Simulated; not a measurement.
# Ho4O4S2, PBE +U: a self-consistent calculation at fixed positions

Program: an electronic-structure code (development build), plane waves with its own PAW datasets. The cell is a known structure type with other elements put in, at an estimated volume. It was generated, and needn't be a real material.

## Input

Lengths are in Å, energies in eV and positions fractional. Keys for the starting density, mixing and convergence are left out.

```yaml
crystal:
  lattice:
    - [3.72940091, 0.0, 6.45161597]
    - [-1.86469996, 3.2297564, 0.0]
    - [3.72940091, 0.0, -6.45161597]
  atoms:
    - { symbol: Ho, position: [0.305815, 0.66666, 0.027515], spin: 4.0 }
    - { symbol: Ho, position: [0.805815, 0.66666, 0.527515], spin: 4.0 }
    - { symbol: Ho, position: [0.19418, 0.33333, 0.47248], spin: 4.0 }
    - { symbol: Ho, position: [0.69418, 0.33333, 0.97248], spin: 4.0 }
    - { symbol: O, position: [0.487665, 0.66666, 0.845665] }
    - { symbol: O, position: [0.987665, 0.66666, 0.345665] }
    - { symbol: O, position: [0.01233, 0.33333, 0.65433] }
    - { symbol: O, position: [0.51233, 0.33333, 0.15433] }
    - { symbol: S, position: [0.0, 0.0, 0.0] }
    - { symbol: S, position: [0.5, 0.0, 0.5] }
kpoints:
  mp_grid: { grid: [3, 6, 3], shift: [0.0, 0.0, 0.0] }
magnetization:
  spin_polarized: true
scf:
  occupations: { method: fermi_dirac }
  lower_state_search: full
hamiltonian:
  pseudopotentials: { kind: paw }
  xc: pbe
  hubbard: { projectors: atomic, sites: [{ species: Ho, l: f, u_eff: 2.83 }] }
basis:
  ecutwfc: 420
```

## Result

- Free energy: -49369.8560 eV per cell, -4936.9856 eV per atom (its zero depends on the PAW datasets)
- Energy extrapolated to zero smearing: -49369.8560 eV per cell
- Valence electrons: 120
- k-points at the start of the run: 28 (the crystal's symmetry wasn't imposed)
- Spin: collinear
- Total spin moment of the cell: about 0.0 μB

Electrons near each atom are the smooth valence density's integral over a sphere (radii in Å: Ho 1.40, O 0.95, S 1.32). The spheres may overlap, only waves up to 11 Å⁻¹ are summed, and the values aren't ionic charges. The spin moments are the program's own, from other spheres that don't overlap.

| Atom | Electrons | Spin moment, μB |
|---|---|---|
| Ho 1 | 18.98 | 3.90 |
| Ho 2 | 18.98 | 3.90 |
| Ho 3 | 18.98 | -3.90 |
| Ho 4 | 18.98 | -3.90 |
| O 5 | 5.76 | 0.00 |
| O 6 | 5.76 | 0.00 |
| O 7 | 5.76 | 0.00 |
| O 8 | 5.76 | 0.00 |
| S 9 | 5.51 | 0.00 |
| S 10 | 5.51 | 0.00 |

Long-wave Fourier components of the smooth valence density, as its integral over the cell times exp(-iG·r), in electrons:

| h k l | d, Å | Re | Im |
|---|---|---|---|
| 1 0 -1 | 6.452 | -17.1 | 0.00 |
| 0 1 0 | 3.230 | -31.8 | 0.00 |
| 1 0 1 | 3.230 | -31.8 | 0.00 |
| 1 -1 1 | 3.230 | -31.8 | 0.00 |
| 2 0 -2 | 3.226 | -50.8 | 0.00 |
| 1 -1 -1 | 2.888 | -17.2 | 0.00 |
| 1 1 -1 | 2.888 | 48.0 | 0.00 |
| 0 0 2 | 2.888 | 48.0 | 0.00 |
| 2 0 0 | 2.888 | -17.2 | 0.00 |
| 0 1 -2 | 2.888 | -17.2 | 0.00 |
| 2 -1 0 | 2.888 | 48.0 | 0.00 |
| 2 -1 -2 | 2.282 | 25.1 | 0.00 |
| 2 1 -2 | 2.282 | 23.6 | 0.00 |
| 1 0 -3 | 2.282 | 23.6 | 0.00 |

This state isn't known to be the ground state. An open f shell has many self-consistent states, and a run often ends in a higher one.
